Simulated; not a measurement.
# Fe2Se4, PBE: a self-consistent calculation at fixed positions

Program: an electronic-structure code (development build), plane waves with its own PAW datasets. The cell is a known structure type with other elements put in, at an estimated volume. It was generated, and needn't be a real material.

## Input

Lengths are in Å, energies in eV and positions fractional. Keys for the starting density, mixing and convergence are left out.

```yaml
crystal:
  lattice:
    - [4.736614, 0.0, 0.0]
    - [0.0, 5.781728, 0.0]
    - [0.0, 0.0, 3.60534]
  atoms:
    - { symbol: Fe, position: [0.0, 0.0, 0.0] }
    - { symbol: Fe, position: [0.5, 0.5, 0.5] }
    - { symbol: Se, position: [0.1999, 0.37804, 0.0] }
    - { symbol: Se, position: [0.8001, 0.62196, 0.0] }
    - { symbol: Se, position: [0.6999, 0.12196, 0.5] }
    - { symbol: Se, position: [0.3001, 0.87804, 0.5] }
kpoints:
  mp_grid: { grid: [4, 3, 5], shift: [0.0, 0.5, 0.5] }
magnetization:
  spin_polarized: false
scf:
  occupations: { method: fermi_dirac }
  lower_state_search: "off"
hamiltonian:
  pseudopotentials: { kind: paw }
  xc: pbe
basis:
  ecutwfc: 420
```

## Result

- Free energy: -30839.1139 eV per cell, -5139.8523 eV per atom (its zero depends on the PAW datasets)
- Energy extrapolated to zero smearing: -30839.1049 eV per cell
- Valence electrons: 96
- k-points at the start of the run: 18
- Spin: not polarised

Electrons near each atom are the smooth valence density's integral over a sphere (radii in Å: Fe 1.40, Se 1.40). The spheres may overlap, only waves up to 11 Å⁻¹ are summed, and the values aren't ionic charges.

| Atom | Electrons |
|---|---|
| Fe 1 | 16.13 |
| Fe 2 | 16.13 |
| Se 3 | 15.23 |
| Se 4 | 15.23 |
| Se 5 | 15.23 |
| Se 6 | 15.23 |

Long-wave Fourier components of the smooth valence density, as its integral over the cell times exp(-iG·r), in electrons:

| h k l | d, Å | Re | Im |
|---|---|---|---|
| 1 1 0 | 3.664 | 14.6 | 0.00 |
| 1 -1 0 | 3.664 | 14.6 | 0.00 |
| 0 1 1 | 3.059 | -8.33 | 0.00 |
| 0 1 -1 | 3.059 | -8.33 | 0.00 |
| 0 2 0 | 2.891 | 24.1 | 0.00 |
| 1 0 1 | 2.869 | 35.4 | 0.00 |
| 1 0 -1 | 2.869 | 35.4 | 0.00 |
| 1 1 1 | 2.570 | -25.6 | 0.00 |
| 1 1 -1 | 2.570 | -25.6 | 0.00 |
| 1 -1 1 | 2.570 | 25.6 | 0.00 |
| 1 -1 -1 | 2.570 | 25.6 | 0.00 |
| 1 2 0 | 2.468 | 35.8 | 0.00 |
| 1 -2 0 | 2.468 | -35.8 | 0.00 |
| 2 0 0 | 2.368 | -10.1 | 0.00 |

This state isn't known to be the ground state.
